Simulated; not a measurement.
# Ga4Zn12F, a composed functional: a self-consistent calculation at fixed positions

Program: an electronic-structure code (development build), plane waves with its own PAW datasets. The cell is a crystal's, with a point defect. It was generated, and needn't be a real material.

## Input

Lengths are in Å, energies in eV and positions fractional. Keys for the starting density, mixing and convergence are left out.

```yaml
crystal:
  lattice:
    - [8.076081, 3.978786, -0.077553]
    - [0.053279, 7.851014, 0.064059]
    - [-0.054791, 0.03203, 4.025706]
  atoms:
    - { symbol: Ga, position: [0.995936, 0.989221, 0.028294] }
    - { symbol: Ga, position: [0.000986, 0.494382, 0.021042] }
    - { symbol: Ga, position: [0.498092, 0.257375, 0.015928] }
    - { symbol: Ga, position: [0.500415, 0.74507, 0.989788] }
    - { symbol: Zn, position: [0.009453, 0.242003, 0.511855] }
    - { symbol: Zn, position: [0.990211, 0.759809, 0.510747] }
    - { symbol: Zn, position: [0.496654, 0.010321, 0.503973] }
    - { symbol: Zn, position: [0.492819, 0.498798, 0.489628] }
    - { symbol: Zn, position: [0.234918, 0.379267, 0.498604] }
    - { symbol: Zn, position: [0.262066, 0.869707, 0.492781] }
    - { symbol: Zn, position: [0.755371, 0.126361, 0.472671] }
    - { symbol: Zn, position: [0.763979, 0.622211, 0.512508] }
    - { symbol: Zn, position: [0.251244, 0.115551, 0.976772] }
    - { symbol: Zn, position: [0.243091, 0.631333, 0.986641] }
    - { symbol: Zn, position: [0.754454, 0.371821, 0.002041] }
    - { symbol: Zn, position: [0.753674, 0.888202, 0.008399] }
    - { symbol: F, position: [0.727374, 0.145798, 0.937653] }
kpoints:
  mp_grid: { grid: [3, 3, 5], shift: [0.0, 0.0, 0.0] }
magnetization:
  spin_polarized: false
scf:
  occupations: { method: fermi_dirac }
  lower_state_search: "off"
hamiltonian:
  pseudopotentials: { kind: paw }
  xc: { exchange: r2scan, correlation: pbe }
total_charge: 1
basis:
  ecutwfc: 500
```

## Result

- Free energy: -55875.2148 eV per cell, -3286.7773 eV per atom (its zero depends on the PAW datasets)
- Energy extrapolated to zero smearing: -55875.1357 eV per cell
- Valence electrons: 202
- k-points at the start of the run: 23
- Spin: not polarised

Electrons near each atom are the smooth valence density's integral over a sphere (radii in Å: Ga 1.40, Zn 1.40, F 0.96). The spheres may overlap, only waves up to 11 Å⁻¹ are summed, and the values aren't ionic charges.

| Atom | Electrons |
|---|---|
| Ga 1 | 12.03 |
| Ga 2 | 11.89 |
| Ga 3 | 12.20 |
| Ga 4 | 11.84 |
| Zn 5 | 11.15 |
| Zn 6 | 11.20 |
| Zn 7 | 11.11 |
| Zn 8 | 11.14 |
| Zn 9 | 11.14 |
| Zn 10 | 11.16 |
| Zn 11 | 11.59 |
| Zn 12 | 11.08 |
| Zn 13 | 11.12 |
| Zn 14 | 11.12 |
| Zn 15 | 11.35 |
| Zn 16 | 11.36 |
| F 17 | 6.97 |

Long-wave Fourier components of the smooth valence density, as its integral over the cell times exp(-iG·r), in electrons:

| h k l | d, Å | Re | Im |
|---|---|---|---|
| 1 0 0 | 8.047 | 1.59 | 6.00 |
| 1 1 0 | 7.094 | 5.31 | 6.23 |
| 0 1 0 | 7.017 | 5.13 | -5.37 |
| 2 1 0 | 4.458 | -9.96 | 5.54 |
| 1 -1 0 | 4.401 | -5.93 | 3.26 |
| 0 0 1 | 4.024 | 8.13 | -0.22 |
| 2 0 0 | 4.023 | -2.29 | 2.58 |
| 1 2 0 | 3.925 | 8.80 | 2.37 |
| 1 0 -1 | 3.639 | -2.33 | 7.41 |
| 1 0 1 | 3.560 | -0.37 | 4.77 |
| 2 2 0 | 3.547 | -0.93 | 8.64 |
| 0 1 1 | 3.532 | 2.54 | -3.24 |
| 0 2 0 | 3.509 | 0.10 | -3.98 |
| 1 1 1 | 3.504 | 8.51 | 2.47 |

This state isn't known to be the ground state.
